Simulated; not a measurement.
# Bi2Cd2I2Se4, revPBE: a self-consistent calculation at fixed positions

Program: an electronic-structure code (development build), plane waves with its own PAW datasets. The cell is a known structure type with other elements put in, at an estimated volume, with no exact symmetry. It was generated, and needn't be a real material.

## Input

Lengths are in Å, energies in eV and positions fractional. Keys for the starting density, mixing and convergence are left out.

```yaml
crystal:
  lattice:
    - [-0.01638373, 4.19397385, 0.00200026]
    - [6.99093496, -2.12367895, 0.00763321]
    - [0.14717965, -0.00547476, -10.00033674]
  atoms:
    - { symbol: Bi, position: [0.334018, 0.502329, 0.295024] }
    - { symbol: Bi, position: [0.678663, 0.450297, 0.67172] }
    - { symbol: Cd, position: [0.956744, 0.989746, 0.500284] }
    - { symbol: Cd, position: [0.026979, 0.033942, 0.011134] }
    - { symbol: I, position: [0.356968, 0.729781, 0.919548] }
    - { symbol: I, position: [0.625947, 0.297158, 0.06028] }
    - { symbol: Se, position: [0.986462, 0.852077, 0.308659] }
    - { symbol: Se, position: [0.019667, 0.156716, 0.758719] }
    - { symbol: Se, position: [0.36762, 0.754876, 0.541655] }
    - { symbol: Se, position: [0.702979, 0.269721, 0.44167] }
kpoints:
  mp_grid: { grid: [5, 3, 2], shift: [0.0, 0.5, 0.5] }
magnetization:
  spin_polarized: false
scf:
  occupations: { method: fermi_dirac }
  lower_state_search: "off"
hamiltonian:
  pseudopotentials: { kind: paw }
  xc: revpbe
basis:
  ecutwfc: 420
```

## Result

- Free energy: -78269.3686 eV per cell, -7826.9369 eV per atom (its zero depends on the PAW datasets)
- Energy extrapolated to zero smearing: -78269.3582 eV per cell
- Valence electrons: 168
- k-points at the start of the run: 15
- Spin: not polarised

Electrons near each atom are the smooth valence density's integral over a sphere (radii in Å: Bi 1.40, Cd 1.40, I 1.40, Se 1.40). The spheres may overlap, only waves up to 11 Å⁻¹ are summed, and the values aren't ionic charges.

| Atom | Electrons |
|---|---|
| Bi 1 | 12.55 |
| Bi 2 | 12.62 |
| Cd 3 | 19.04 |
| Cd 4 | 18.63 |
| I 5 | 15.08 |
| I 6 | 15.14 |
| Se 7 | 15.17 |
| Se 8 | 14.92 |
| Se 9 | 14.96 |
| Se 10 | 15.03 |

Long-wave Fourier components of the smooth valence density, as its integral over the cell times exp(-iG·r), in electrons:

| h k l | d, Å | Re | Im |
|---|---|---|---|
| 0 0 1 | 10.001 | -15.4 | -1.02 |
| 0 1 0 | 6.982 | 20.2 | -6.11 |
| 0 1 1 | 5.761 | 6.40 | -7.17 |
| 0 1 -1 | 5.689 | -3.44 | -10.3 |
| 0 0 2 | 5.000 | 33.4 | 9.48 |
| 0 1 2 | 4.091 | 14.9 | 8.14 |
| 0 1 -2 | 4.040 | 40.3 | -4.29 |
| 1 -1 0 | 4.025 | 18.1 | 3.96 |
| 1 0 0 | 4.008 | 17.6 | 3.28 |
| 1 -1 -1 | 3.740 | 16.3 | 2.51 |
| 1 -1 1 | 3.728 | -10.7 | -6.16 |
| 1 0 1 | 3.724 | -1.99 | -12.0 |
| 1 0 -1 | 3.717 | -4.23 | -10.7 |
| 0 2 0 | 3.491 | -7.72 | 8.41 |

This state isn't known to be the ground state.
